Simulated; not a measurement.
# O2, PBE: a self-consistent calculation at fixed positions

Program: an electronic-structure code (development build), plane waves with its own PAW datasets. The system is an isolated atom, molecule or cluster in a periodic box.

## Input

Lengths are in Å, energies in eV and positions fractional. Keys for the starting density, mixing and convergence are left out.

```yaml
crystal:
  lattice:
    - [7.136357, 0.0, 0.0]
    - [0.0, 6.472478, 0.0]
    - [0.0, 0.0, 9.973696]
  atoms:
    - { symbol: O, position: [0.661151, 0.567899, 0.567164] }
    - { symbol: O, position: [0.525919, 0.588833, 0.693547] }
kpoints:
  mp_grid: { grid: [1, 1, 1], shift: [0.0, 0.0, 0.0] }
magnetization:
  spin_polarized: false
scf:
  occupations: { method: fermi_dirac }
  lower_state_search: "off"
hamiltonian:
  pseudopotentials: { kind: paw }
  xc: pbe
basis:
  ecutwfc: 420
```

## Result

- Free energy: -1126.7906 eV per cell, -563.3953 eV per atom (its zero depends on the PAW datasets)
- Energy extrapolated to zero smearing: -1126.6520 eV per cell
- Valence electrons: 12
- k-points at the start of the run: 1
- Spin: not polarised

Electrons near each atom are the smooth valence density's integral over a sphere (radii in Å: O 0.95). The spheres may overlap, only waves up to 11 Å⁻¹ are summed, and the values aren't ionic charges.

| Atom | Electrons |
|---|---|
| O 1 | 5.17 |
| O 2 | 5.17 |

Long-wave Fourier components of the smooth valence density, as its integral over the cell times exp(-iG·r), in electrons:

| h k l | d, Å | Re | Im |
|---|---|---|---|
| 0 0 1 | 9.974 | -7.30 | 7.81 |
| 1 0 0 | 7.136 | -8.50 | 5.66 |
| 0 1 0 | 6.473 | -9.70 | 5.20 |
| 1 0 1 | 5.804 | 1.76 | -10.7 |
| 1 0 -1 | 5.804 | 7.21 | 1.70 |
| 0 1 1 | 5.429 | 2.45 | -9.23 |
| 0 1 -1 | 5.429 | 9.55 | 3.23 |
| 0 0 2 | 4.987 | -0.49 | -7.33 |
| 1 1 0 | 4.794 | 4.56 | -8.53 |
| 1 -1 0 | 4.794 | 9.07 | -0.87 |
| 1 1 1 | 4.321 | 3.21 | 9.43 |
| 1 1 -1 | 4.321 | -7.05 | 1.88 |
| 1 -1 1 | 4.321 | -6.06 | 7.86 |
| 1 -1 -1 | 4.321 | -4.75 | -4.20 |

This state isn't known to be the ground state.
